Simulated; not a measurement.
# NaBeH3, r2SCAN: a self-consistent calculation at fixed positions

Program: an electronic-structure code (development build), plane waves with its own PAW datasets. The cell is strained, with displaced atoms. It was generated, and needn't be a real material.

## Input

Lengths are in Å, energies in eV and positions fractional. Keys for the starting density, mixing and convergence are left out.

```yaml
crystal:
  lattice:
    - [3.373988, 0.067342, 0.042276]
    - [0.067342, 3.364287, -0.049354]
    - [0.042276, -0.049354, 3.385127]
  atoms:
    - { symbol: Na, position: [0.461272, 0.499455, 0.514214] }
    - { symbol: Be, position: [0.986745, 0.997809, 0.025189] }
    - { symbol: H, position: [0.990476, 0.998842, 0.516541] }
    - { symbol: H, position: [0.501482, 0.978927, 0.969998] }
    - { symbol: H, position: [0.939861, 0.487986, 0.995899] }
kpoints:
  mp_grid: { grid: [5, 5, 5], shift: [0.0, 0.5, 0.5] }
magnetization:
  spin_polarized: false
scf:
  occupations: { method: fermi_dirac }
  lower_state_search: "off"
hamiltonian:
  pseudopotentials: { kind: paw }
  xc: r2scan
basis:
  ecutwfc: 500
```

## Result

- Free energy: -1630.2190 eV per cell, -326.0438 eV per atom (its zero depends on the PAW datasets)
- Energy extrapolated to zero smearing: -1630.2190 eV per cell
- Valence electrons: 14
- k-points at the start of the run: 63
- Spin: not polarised

Electrons near each atom are the smooth valence density's integral over a sphere (radii in Å: Na 1.40, Be 1.31, H 0.66). The spheres may overlap, only waves up to 11 Å⁻¹ are summed, and the values aren't ionic charges.

| Atom | Electrons |
|---|---|
| Na 1 | 8.39 |
| Be 2 | 1.97 |
| H 3 | 0.70 |
| H 4 | 0.70 |
| H 5 | 0.70 |

Long-wave Fourier components of the smooth valence density, as its integral over the cell times exp(-iG·r), in electrons:

| h k l | d, Å | Re | Im |
|---|---|---|---|
| 0 0 1 | 3.383 | -5.47 | 0.76 |
| 1 0 0 | 3.371 | -5.33 | -1.28 |
| 0 1 0 | 3.361 | -5.48 | 0.03 |
| 1 1 0 | 2.430 | 5.47 | 1.17 |
| 0 1 -1 | 2.421 | 5.55 | 0.46 |
| 1 0 1 | 2.420 | 5.47 | 1.06 |
| 1 0 -1 | 2.358 | 5.12 | 2.23 |
| 0 1 1 | 2.349 | 5.42 | -0.38 |
| 1 -1 0 | 2.333 | 5.29 | 1.36 |
| 1 1 -1 | 1.976 | -6.40 | -1.99 |
| 1 1 1 | 1.971 | -6.59 | -1.18 |
| 1 -1 1 | 1.957 | -6.60 | -0.92 |
| 1 -1 -1 | 1.887 | -6.14 | -1.67 |
| 0 0 2 | 1.692 | 5.56 | -0.73 |

This state isn't known to be the ground state.
